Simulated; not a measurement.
# Cd2Mo4Si2S8, PBE: a self-consistent calculation at fixed positions

Program: an electronic-structure code (development build), plane waves with its own PAW datasets. The cell is disordered. It was generated, and needn't be a real material.

## Input

Lengths are in Å, energies in eV and positions fractional. Keys for the starting density, mixing and convergence are left out.

```yaml
crystal:
  lattice:
    - [7.240322, -1.097045, -0.08076]
    - [-0.221147, 7.531395, 1.373194]
    - [-2.266894, 0.694558, 6.113567]
  atoms:
    - { symbol: Cd, position: [0.353831, 0.93757, 0.316679] }
    - { symbol: Cd, position: [0.11597, 0.553973, 0.780812] }
    - { symbol: Mo, position: [0.133666, 0.240655, 0.612941] }
    - { symbol: Mo, position: [0.506721, 0.342873, 0.990719] }
    - { symbol: Mo, position: [0.756328, 0.002872, 0.613548] }
    - { symbol: Mo, position: [0.703362, 0.968711, 0.13573] }
    - { symbol: Si, position: [0.106937, 0.315374, 0.170987] }
    - { symbol: Si, position: [0.797314, 0.299231, 0.822243] }
    - { symbol: S, position: [0.732948, 0.643767, 0.583072] }
    - { symbol: S, position: [0.032005, 0.053577, 0.997723] }
    - { symbol: S, position: [0.428277, 0.026668, 0.70838] }
    - { symbol: S, position: [0.128374, 0.610512, 0.354357] }
    - { symbol: S, position: [0.216133, 0.856554, 0.919917] }
    - { symbol: S, position: [0.744698, 0.400854, 0.408591] }
    - { symbol: S, position: [0.48475, 0.703764, 0.728887] }
    - { symbol: S, position: [0.053151, 0.896308, 0.50515] }
kpoints:
  mp_grid: { grid: [3, 3, 3], shift: [0.0, 0.0, 0.5] }
magnetization:
  spin_polarized: false
scf:
  occupations: { method: fermi_dirac }
  lower_state_search: "off"
hamiltonian:
  pseudopotentials: { kind: paw }
  xc: pbe
basis:
  ecutwfc: 420
```

## Result

- Free energy: -44808.4180 eV per cell, -2800.5261 eV per atom (its zero depends on the PAW datasets)
- Energy extrapolated to zero smearing: -44808.1434 eV per cell
- Valence electrons: 152
- k-points at the start of the run: 14
- Spin: not polarised

Electrons near each atom are the smooth valence density's integral over a sphere (radii in Å: Cd 1.40, Mo 1.40, Si 1.40, S 1.32). The spheres may overlap, only waves up to 11 Å⁻¹ are summed, and the values aren't ionic charges.

| Atom | Electrons |
|---|---|
| Cd 1 | 18.79 |
| Cd 2 | 18.82 |
| Mo 3 | 12.26 |
| Mo 4 | 12.12 |
| Mo 5 | 12.29 |
| Mo 6 | 12.15 |
| Si 7 | 3.04 |
| Si 8 | 3.20 |
| S 9 | 5.17 |
| S 10 | 5.39 |
| S 11 | 5.29 |
| S 12 | 5.12 |
| S 13 | 5.27 |
| S 14 | 5.15 |
| S 15 | 5.17 |
| S 16 | 5.24 |

Long-wave Fourier components of the smooth valence density, as its integral over the cell times exp(-iG·r), in electrons:

| h k l | d, Å | Re | Im |
|---|---|---|---|
| 0 1 0 | 7.324 | 20.3 | 0.59 |
| 1 0 0 | 6.786 | 2.75 | -14.2 |
| 0 0 1 | 5.925 | -8.46 | 16.3 |
| 1 0 -1 | 5.467 | -13.7 | -17.1 |
| 0 1 1 | 5.252 | -4.64 | -30.5 |
| 1 -1 0 | 5.198 | -21.0 | 9.57 |
| 1 -1 -1 | 5.139 | 17.6 | -8.91 |
| 1 1 0 | 4.783 | -9.90 | 7.51 |
| 0 1 -1 | 4.152 | -12.0 | 16.1 |
| 1 1 -1 | 3.883 | 26.1 | 21.6 |
| 1 0 1 | 3.865 | -5.08 | 17.8 |
| 0 2 0 | 3.662 | 28.9 | 11.5 |
| 1 1 1 | 3.579 | -4.68 | 13.0 |
| 1 -2 -1 | 3.545 | 13.3 | -13.8 |

This state isn't known to be the ground state.
